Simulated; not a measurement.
# F6Rb2KCr, a composed functional: a self-consistent calculation at fixed positions

Program: an electronic-structure code (development build), plane waves with its own PAW datasets. The cell is a slab in vacuum. It was generated, and needn't be a real material.

## Input

Lengths are in Å, energies in eV and positions fractional. Keys for the starting density, mixing and convergence are left out.

```yaml
crystal:
  lattice:
    - [6.333067, 0.0, 0.0]
    - [3.208699, 5.025505, 0.0]
    - [0.0, 0.0, 20.93585908]
  atoms:
    - { symbol: F, position: [0.264055, 0.821495, 0.40600197] }
    - { symbol: F, position: [0.442079, 0.448793, 0.53874539] }
    - { symbol: F, position: [0.982532, 0.473017, 0.5414472] }
    - { symbol: F, position: [0.806925, 0.807997, 0.40759609] }
    - { symbol: F, position: [0.805682, 0.264321, 0.41263102] }
    - { symbol: F, position: [0.451867, 0.997067, 0.55003743] }
    - { symbol: Rb, position: [0.311783, 0.29015, 0.41491379] }
    - { symbol: Rb, position: [0.952403, 0.972426, 0.54017547] }
    - { symbol: K, position: [0.633277, 0.627473, 0.47805584] }
    - { symbol: Cr, position: [0.278327, 0.304036, 0.59399803] }
kpoints:
  mp_grid: { grid: [4, 4, 1], shift: [0.0, 0.5, 0.0] }
magnetization:
  spin_polarized: false
scf:
  occupations: { method: fermi_dirac }
  lower_state_search: "off"
hamiltonian:
  pseudopotentials: { kind: paw }
  xc: { exchange: { b88: 0.41, rpw86: 0.59 }, correlation: pbe }
efield:
  axis: 3
  dipole_correction: true
basis:
  ecutwfc: 420
```

## Result

- Free energy: -16410.4959 eV per cell, -1641.0496 eV per atom (its zero depends on the PAW datasets)
- Energy extrapolated to zero smearing: -16410.1835 eV per cell
- Valence electrons: 83
- k-points at the start of the run: 8
- Spin: not polarised

Electrons near each atom are the smooth valence density's integral over a sphere (radii in Å: F 0.96, Rb 1.40, K 1.40, Cr 1.40). The spheres may overlap, only waves up to 11 Å⁻¹ are summed, and the values aren't ionic charges.

| Atom | Electrons |
|---|---|
| F 1 | 6.53 |
| F 2 | 6.66 |
| F 3 | 6.69 |
| F 4 | 6.55 |
| F 5 | 6.54 |
| F 6 | 6.71 |
| Rb 7 | 7.44 |
| Rb 8 | 7.44 |
| K 9 | 8.07 |
| Cr 10 | 13.57 |

Long-wave Fourier components of the smooth valence density, as its integral over the cell times exp(-iG·r), in electrons:

| h k l | d, Å | Re | Im |
|---|---|---|---|
| 0 0 1 | 20.936 | -74.1 | -1.77 |
| 0 0 2 | 10.468 | 50.6 | 1.73 |
| 0 0 3 | 6.979 | -20.6 | 1.26 |
| 1 1 0 | 5.378 | -10.9 | 4.16 |
| 1 0 0 | 5.338 | -5.01 | -8.26 |
| 0 0 4 | 5.234 | -6.33 | -7.04 |
| 1 1 1 | 5.209 | 5.39 | -10.3 |
| 1 1 -1 | 5.209 | 13.1 | 4.60 |
| 1 0 1 | 5.172 | 12.4 | 4.51 |
| 1 0 -1 | 5.172 | -2.85 | 7.78 |
| 0 1 0 | 5.026 | -5.61 | -8.58 |
| 0 1 1 | 4.887 | 12.9 | 3.93 |
| 0 1 -1 | 4.887 | -1.85 | 9.71 |
| 1 1 2 | 4.784 | 1.82 | 11.8 |

This state isn't known to be the ground state.
